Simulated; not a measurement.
# Li3YbFe2, PBE: a self-consistent calculation at fixed positions

Program: an electronic-structure code (development build), plane waves with its own PAW datasets. The cell is a known structure type with other elements put in, at an estimated volume. It was generated, and needn't be a real material.

## Input

Lengths are in Å, energies in eV and positions fractional. Keys for the starting density, mixing and convergence are left out.

```yaml
crystal:
  lattice:
    - [2.03423146, 3.52339087, 0.0]
    - [-2.03423146, 3.52339087, 0.0]
    - [0.0, 0.0, 6.50189036]
  atoms:
    - { symbol: Li, position: [0.3333, 0.3334, 0.647] }
    - { symbol: Li, position: [0.6667, 0.6666, 0.353] }
    - { symbol: Li, position: [0.0, 0.0, 0.5] }
    - { symbol: Yb, position: [0.0, 0.0, 0.0] }
    - { symbol: Fe, position: [0.3333, 0.3334, 0.25328] }
    - { symbol: Fe, position: [0.6667, 0.6666, 0.74672] }
kpoints:
  mp_grid: { grid: [5, 5, 3], shift: [0.0, 0.0, 0.5] }
magnetization:
  spin_polarized: true
scf:
  occupations: { method: fermi_dirac }
hamiltonian:
  pseudopotentials: { kind: paw }
  xc: pbe
basis:
  ecutwfc: 420
```

## Result

- Free energy: -23366.8936 eV per cell, -3894.4823 eV per atom (its zero depends on the PAW datasets)
- Energy extrapolated to zero smearing: -23366.7694 eV per cell
- Valence electrons: 65
- k-points at the start of the run: 24
- Spin: collinear
- Total spin moment of the cell: about 4.7 μB

Electrons near each atom are the smooth valence density's integral over a sphere (radii in Å: Li 1.40, Yb 1.40, Fe 1.40). The spheres may overlap, only waves up to 11 Å⁻¹ are summed, and the values aren't ionic charges. The spin moments are the program's own, from other spheres that don't overlap.

| Atom | Electrons | Spin moment, μB |
|---|---|---|
| Li 1 | 3.12 | -0.05 |
| Li 2 | 3.12 | -0.05 |
| Li 3 | 2.91 | -0.08 |
| Yb 4 | 22.09 | 0.22 |
| Fe 5 | 15.32 | 2.51 |
| Fe 6 | 15.32 | 2.51 |

Long-wave Fourier components of the smooth valence density, as its integral over the cell times exp(-iG·r), in electrons:

| h k l | d, Å | Re | Im |
|---|---|---|---|
| 0 0 1 | 6.502 | 15.3 | 0.00 |
| 0 1 0 | 3.523 | 5.48 | 0.00 |
| 1 0 0 | 3.523 | 5.49 | 0.00 |
| 1 1 0 | 3.523 | 5.49 | 0.00 |
| 0 0 2 | 3.251 | -5.76 | 0.00 |
| 0 1 1 | 3.098 | -1.25 | 0.00 |
| 0 1 -1 | 3.098 | 33.6 | 0.00 |
| 1 1 1 | 3.098 | 33.6 | 0.00 |
| 1 1 -1 | 3.098 | -1.26 | 0.00 |
| 1 0 1 | 3.098 | -1.26 | 0.00 |
| 1 0 -1 | 3.098 | 33.6 | 0.00 |
| 0 1 2 | 2.389 | 23.8 | 0.00 |
| 0 1 -2 | 2.389 | 27.9 | 0.00 |
| 1 0 2 | 2.389 | 23.8 | 0.00 |

This state isn't known to be the ground state.
